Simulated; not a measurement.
# Co3TbAl2, r2SCAN: a self-consistent calculation at fixed positions

Program: an electronic-structure code (development build), plane waves with its own PAW datasets. The cell is a known structure type with other elements put in, at an estimated volume. It was generated, and needn't be a real material.

## Input

Lengths are in Å, energies in eV and positions fractional. Keys for the starting density, mixing and convergence are left out.

```yaml
crystal:
  lattice:
    - [4.254212, 7.36851, 0.0]
    - [-4.254212, 7.36851, 0.0]
    - [0.0, 0.0, 3.922584]
  atoms:
    - { symbol: Co, position: [0.5, 0.5, 0.5] }
    - { symbol: Co, position: [0.5, 0.0, 0.5] }
    - { symbol: Co, position: [0.0, 0.5, 0.5] }
    - { symbol: Tb, position: [0.0, 0.0, 0.0] }
    - { symbol: Al, position: [0.3333, 0.3334, 0.0] }
    - { symbol: Al, position: [0.6666, 0.6667, 0.0] }
kpoints:
  mp_grid: { grid: [3, 3, 5], shift: [0.0, 0.0, 0.0] }
magnetization:
  spin_polarized: false
scf:
  occupations: { method: fermi_dirac }
  lower_state_search: standard
hamiltonian:
  pseudopotentials: { kind: paw }
  xc: r2scan
basis:
  ecutwfc: 500
```

## Result

- Free energy: -26410.9656 eV per cell, -4401.8276 eV per atom (its zero depends on the PAW datasets)
- Energy extrapolated to zero smearing: -26410.5545 eV per cell
- Valence electrons: 76
- k-points at the start of the run: 23 (the crystal's symmetry wasn't imposed)
- Spin: not polarised

Electrons near each atom are the smooth valence density's integral over a sphere (radii in Å: Co 1.39, Tb 1.40, Al 1.40). The spheres may overlap, only waves up to 11 Å⁻¹ are summed, and the values aren't ionic charges.

| Atom | Electrons |
|---|---|
| Co 1 | 15.82 |
| Co 2 | 15.82 |
| Co 3 | 15.82 |
| Tb 4 | 16.60 |
| Al 5 | 1.54 |
| Al 6 | 1.54 |

Long-wave Fourier components of the smooth valence density, as its integral over the cell times exp(-iG·r), in electrons:

| h k l | d, Å | Re | Im |
|---|---|---|---|
| 0 1 0 | 7.369 | -1.47 | 0.00 |
| 1 0 0 | 7.369 | -1.47 | 0.00 |
| 1 1 0 | 7.369 | -1.47 | 0.00 |
| 1 -1 0 | 4.254 | 2.19 | 0.00 |
| 1 2 0 | 4.254 | 2.19 | 0.00 |
| 2 1 0 | 4.254 | 2.19 | 0.00 |
| 0 0 1 | 3.923 | -26.6 | 0.00 |
| 0 2 0 | 3.684 | 53.7 | 0.00 |
| 2 0 0 | 3.684 | 53.7 | 0.00 |
| 2 2 0 | 3.684 | 53.7 | 0.00 |
| 0 1 1 | 3.462 | 25.3 | 0.00 |
| 0 1 -1 | 3.462 | 25.3 | 0.00 |
| 1 0 1 | 3.462 | 25.3 | 0.00 |
| 1 0 -1 | 3.462 | 25.3 | 0.00 |

This state isn't known to be the ground state.
